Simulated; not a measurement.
# Al8Te4O4, r2SCAN: a self-consistent calculation at fixed positions

Program: an electronic-structure code (development build), plane waves with its own PAW datasets. The cell is a known structure type with other elements put in, at an estimated volume. It was generated, and needn't be a real material.

## Input

Lengths are in Å, energies in eV and positions fractional. Keys for the starting density, mixing and convergence are left out.

```yaml
crystal:
  lattice:
    - [5.737048, 0.0, 0.0]
    - [0.0, 8.625864, 0.0]
    - [-0.598358, 0.0, 5.490167]
  atoms:
    - { symbol: Al, position: [0.688, 0.061, 0.007] }
    - { symbol: Al, position: [0.312, 0.561, 0.993] }
    - { symbol: Al, position: [0.717, 0.316, 0.65] }
    - { symbol: Al, position: [0.283, 0.816, 0.35] }
    - { symbol: Te, position: [0.3545, 0.1464, 0.5114] }
    - { symbol: Te, position: [0.6455, 0.6464, 0.4886] }
    - { symbol: O, position: [0.222, 0.348, 0.597] }
    - { symbol: O, position: [0.778, 0.848, 0.403] }
    - { symbol: Al, position: [0.457, 0.257, 0.221] }
    - { symbol: Al, position: [0.543, 0.757, 0.779] }
    - { symbol: Te, position: [0.0418, 0.4081, 0.875] }
    - { symbol: Te, position: [0.9582, 0.9081, 0.125] }
    - { symbol: Al, position: [0.837, 0.571, 0.187] }
    - { symbol: Al, position: [0.163, 0.071, 0.813] }
    - { symbol: O, position: [0.046, 0.121, 0.301] }
    - { symbol: O, position: [0.954, 0.621, 0.699] }
kpoints:
  mp_grid: { grid: [3, 2, 4], shift: [0.5, 0.5, 0.0] }
magnetization:
  spin_polarized: false
scf:
  occupations: { method: gaussian, width: 0.1462 }
  lower_state_search: "off"
hamiltonian:
  pseudopotentials: { kind: paw }
  xc: r2scan
basis:
  ecutwfc: 500
```

## Result

- Free energy: -34544.2309 eV per cell, -2159.0144 eV per atom (its zero depends on the PAW datasets)
- Energy extrapolated to zero smearing: -34544.1984 eV per cell
- Valence electrons: 112
- k-points at the start of the run: 7
- Spin: not polarised

Electrons near each atom are the smooth valence density's integral over a sphere (radii in Å: Al 1.40, Te 1.40, O 0.95). The spheres may overlap, only waves up to 11 Å⁻¹ are summed, and the values aren't ionic charges.

| Atom | Electrons |
|---|---|
| Al 1 | 2.58 |
| Al 2 | 2.58 |
| Al 3 | 2.33 |
| Al 4 | 2.33 |
| Te 5 | 15.02 |
| Te 6 | 15.02 |
| O 7 | 5.77 |
| O 8 | 5.77 |
| Al 9 | 2.81 |
| Al 10 | 2.81 |
| Te 11 | 14.82 |
| Te 12 | 14.82 |
| Al 13 | 2.38 |
| Al 14 | 2.38 |
| O 15 | 5.70 |
| O 16 | 5.70 |

Long-wave Fourier components of the smooth valence density, as its integral over the cell times exp(-iG·r), in electrons:

| h k l | d, Å | Re | Im |
|---|---|---|---|
| 1 0 0 | 5.703 | 18.1 | 0.00 |
| 0 0 1 | 5.490 | -16.5 | 0.00 |
| 1 1 0 | 4.757 | -28.1 | -3.47 |
| 1 -1 0 | 4.757 | 28.1 | -3.47 |
| 0 1 1 | 4.632 | 9.14 | -22.9 |
| 0 1 -1 | 4.632 | -9.14 | 22.9 |
| 0 2 0 | 4.313 | -0.54 | -3.58 |
| 1 0 -1 | 4.189 | 17.1 | 0.00 |
| 1 1 -1 | 3.768 | 14.0 | 31.0 |
| 1 -1 -1 | 3.768 | -14.0 | 31.0 |
| 1 0 1 | 3.757 | 31.4 | 0.00 |
| 1 1 1 | 3.445 | 20.8 | -8.08 |
| 1 -1 1 | 3.445 | -20.8 | -8.08 |
| 1 2 0 | 3.440 | 13.2 | 22.6 |

This state isn't known to be the ground state.
